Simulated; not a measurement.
# YF2, PBE0: a self-consistent calculation at fixed positions

Program: an electronic-structure code (development build), plane waves with its own PAW datasets. The cell is a known structure type with other elements put in, at an estimated volume. It was generated, and needn't be a real material.

## Input

Lengths are in Å, energies in eV and positions fractional. Keys for the starting density, mixing and convergence are left out.

```yaml
crystal:
  lattice:
    - [3.211559, 0.0, 0.0]
    - [-1.60578, 2.781292, 0.0]
    - [0.0, 0.0, 5.56449]
  atoms:
    - { symbol: "Y", position: [0.0, 0.0, 0.0] }
    - { symbol: F, position: [0.3333, 0.6667, 0.25] }
    - { symbol: F, position: [0.6667, 0.3333, 0.75] }
kpoints:
  mp_grid: { grid: [4, 4, 2], shift: [0, 0, 0] }
magnetization:
  spin_polarized: false
scf:
  occupations: { method: fermi_dirac, width: 0.0164 }
hamiltonian:
  pseudopotentials: { kind: paw }
  xc: pbe0
basis:
  ecutwfc: 420
```

## Result

The hybrid ran on the mesh above. Its free energy and density were then corrected to a 6×6×3 mesh, by adding the change that a PBE run showed between the two meshes.

- Free energy: -5470.9241 eV per cell, -1823.6414 eV per atom (its zero depends on the PAW datasets)
- Valence electrons: 25
- k-points at the start of the run: 14
- Spin: not polarised

Electrons near each atom are the smooth valence density's integral over a sphere (radii in Å: Y 1.40, F 0.96). The spheres may overlap, only waves up to 11 Å⁻¹ are summed, and the values aren't ionic charges.

| Atom | Electrons |
|---|---|
| Y 1 | 9.08 |
| F 2 | 6.76 |
| F 3 | 6.76 |

Long-wave Fourier components of the smooth valence density, as its integral over the cell times exp(-iG·r), in electrons:

| h k l | d, Å | Re | Im |
|---|---|---|---|
| 0 0 1 | 5.564 | 8.38 | 0.00 |
| 0 0 2 | 2.782 | -5.51 | 0.00 |
| 1 -1 0 | 2.781 | -0.50 | 0.00 |
| 0 1 0 | 2.781 | -0.54 | 0.00 |
| 1 0 0 | 2.781 | -0.54 | 0.00 |
| 1 -1 1 | 2.488 | 12.7 | 0.00 |
| 1 -1 -1 | 2.488 | -4.30 | 0.00 |
| 0 1 1 | 2.488 | 12.6 | 0.00 |
| 0 1 -1 | 2.488 | -4.34 | 0.00 |
| 1 0 1 | 2.488 | -4.34 | 0.00 |
| 1 0 -1 | 2.488 | 12.6 | 0.00 |
| 1 -1 2 | 1.967 | 6.80 | 0.00 |
| 1 -1 -2 | 1.967 | 6.68 | 0.00 |
| 0 1 2 | 1.967 | 6.73 | 0.00 |

This state isn't known to be the ground state.
